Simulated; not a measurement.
# Sr8Sn4S16, BLYP: a self-consistent calculation at fixed positions

Program: an electronic-structure code (development build), plane waves with its own PAW datasets. The cell is a slab in vacuum. It was generated, and needn't be a real material.

## Input

Lengths are in Å, energies in eV and positions fractional. Keys for the starting density, mixing and convergence are left out.

```yaml
crystal:
  lattice:
    - [10.382375, 0.0, 0.0]
    - [0.086712, 6.419222, 0.0]
    - [0.0, 0.0, 23.166517]
  atoms:
    - { symbol: Sr, position: [0.019112, 0.943656, 0.169487] }
    - { symbol: Sr, position: [0.030863, 0.594897, 0.424093] }
    - { symbol: Sr, position: [0.479914, 0.958712, 0.146739] }
    - { symbol: Sr, position: [0.517747, 0.553507, 0.434892] }
    - { symbol: Sr, position: [0.747018, 0.382826, 0.081964] }
    - { symbol: Sr, position: [0.786428, 0.99477, 0.335003] }
    - { symbol: Sr, position: [0.289093, 0.51335, 0.234636] }
    - { symbol: Sr, position: [0.29693, 0.116196, 0.508526] }
    - { symbol: Sn, position: [0.769627, 0.565924, 0.227281] }
    - { symbol: Sn, position: [0.81841, 0.221433, 0.508061] }
    - { symbol: Sn, position: [0.27627, 0.358976, 0.082225] }
    - { symbol: Sn, position: [0.280355, 0.954519, 0.346386] }
    - { symbol: S, position: [0.947108, 0.038331, 0.013052] }
    - { symbol: S, position: [0.946498, 0.705124, 0.283942] }
    - { symbol: S, position: [0.07748, 0.476441, 0.141342] }
    - { symbol: S, position: [0.112212, 0.029434, 0.405083] }
    - { symbol: S, position: [0.557383, 0.059683, 0.010469] }
    - { symbol: S, position: [0.570268, 0.676749, 0.2835] }
    - { symbol: S, position: [0.455995, 0.403501, 0.135624] }
    - { symbol: S, position: [0.481973, 0.046543, 0.388799] }
    - { symbol: S, position: [0.772766, 0.212515, 0.211432] }
    - { symbol: S, position: [0.797565, 0.806834, 0.476214] }
    - { symbol: S, position: [0.242673, 0.038685, 0.249215] }
    - { symbol: S, position: [0.274429, 0.621155, 0.4989] }
    - { symbol: S, position: [0.765532, 0.761984, 0.128968] }
    - { symbol: S, position: [0.771837, 0.328205, 0.388019] }
    - { symbol: S, position: [0.258556, 0.963972, 0.094268] }
    - { symbol: S, position: [0.266105, 0.588439, 0.352283] }
kpoints:
  mp_grid: { grid: [2, 3, 1], shift: [0.0, 0.0, 0.0] }
magnetization:
  spin_polarized: false
scf:
  occupations: { method: fermi_dirac, width: 0.016 }
  lower_state_search: "off"
hamiltonian:
  pseudopotentials: { kind: paw }
  xc: blyp
basis:
  ecutwfc: 420
```

## Result

- Free energy: -67149.3467 eV per cell, -2398.1910 eV per atom (its zero depends on the PAW datasets)
- Energy extrapolated to zero smearing: -67149.3379 eV per cell
- Valence electrons: 232
- k-points at the start of the run: 4
- Spin: not polarised

Electrons near each atom are the smooth valence density's integral over a sphere (radii in Å: Sr 1.40, Sn 1.40, S 1.32). The spheres may overlap, only waves up to 11 Å⁻¹ are summed, and the values aren't ionic charges.

| Atom | Electrons |
|---|---|
| Sr 1 | 7.97 |
| Sr 2 | 7.99 |
| Sr 3 | 8.05 |
| Sr 4 | 7.94 |
| Sr 5 | 7.98 |
| Sr 6 | 8.13 |
| Sr 7 | 8.02 |
| Sr 8 | 7.91 |
| Sn 9 | 12.35 |
| Sn 10 | 11.95 |
| Sn 11 | 12.26 |
| Sn 12 | 12.58 |
| S 13 | 4.86 |
| S 14 | 5.35 |
| S 15 | 5.21 |
| S 16 | 5.44 |
| S 17 | 4.92 |
| S 18 | 5.21 |
| S 19 | 5.47 |
| S 20 | 5.28 |
| S 21 | 5.38 |
| S 22 | 5.16 |
| S 23 | 5.38 |
| S 24 | 5.23 |
| S 25 | 5.32 |
| S 26 | 5.30 |
| S 27 | 5.28 |
| S 28 | 5.45 |

Long-wave Fourier components of the smooth valence density, as its integral over the cell times exp(-iG·r), in electrons:

| h k l | d, Å | Re | Im |
|---|---|---|---|
| 0 0 1 | 23.166 | -21.7 | -136 |
| 0 0 2 | 11.583 | 10.9 | -6.66 |
| 1 0 0 | 10.381 | 0.34 | -4.00 |
| 1 0 1 | 9.474 | -9.39 | 0.67 |
| 1 0 -1 | 9.474 | -1.81 | -0.38 |
| 1 0 2 | 7.731 | 1.04 | -0.65 |
| 1 0 -2 | 7.731 | -2.86 | -3.74 |
| 0 0 3 | 7.722 | -27.4 | -38.0 |
| 0 1 0 | 6.419 | 5.62 | -3.09 |
| 1 0 3 | 6.196 | -20.3 | -1.27 |
| 1 0 -3 | 6.196 | 9.93 | -13.8 |
| 0 1 1 | 6.186 | 8.54 | -7.43 |
| 0 1 -1 | 6.186 | -15.6 | -12.2 |
| 0 0 4 | 5.792 | -1.37 | 1.22 |

This state isn't known to be the ground state.
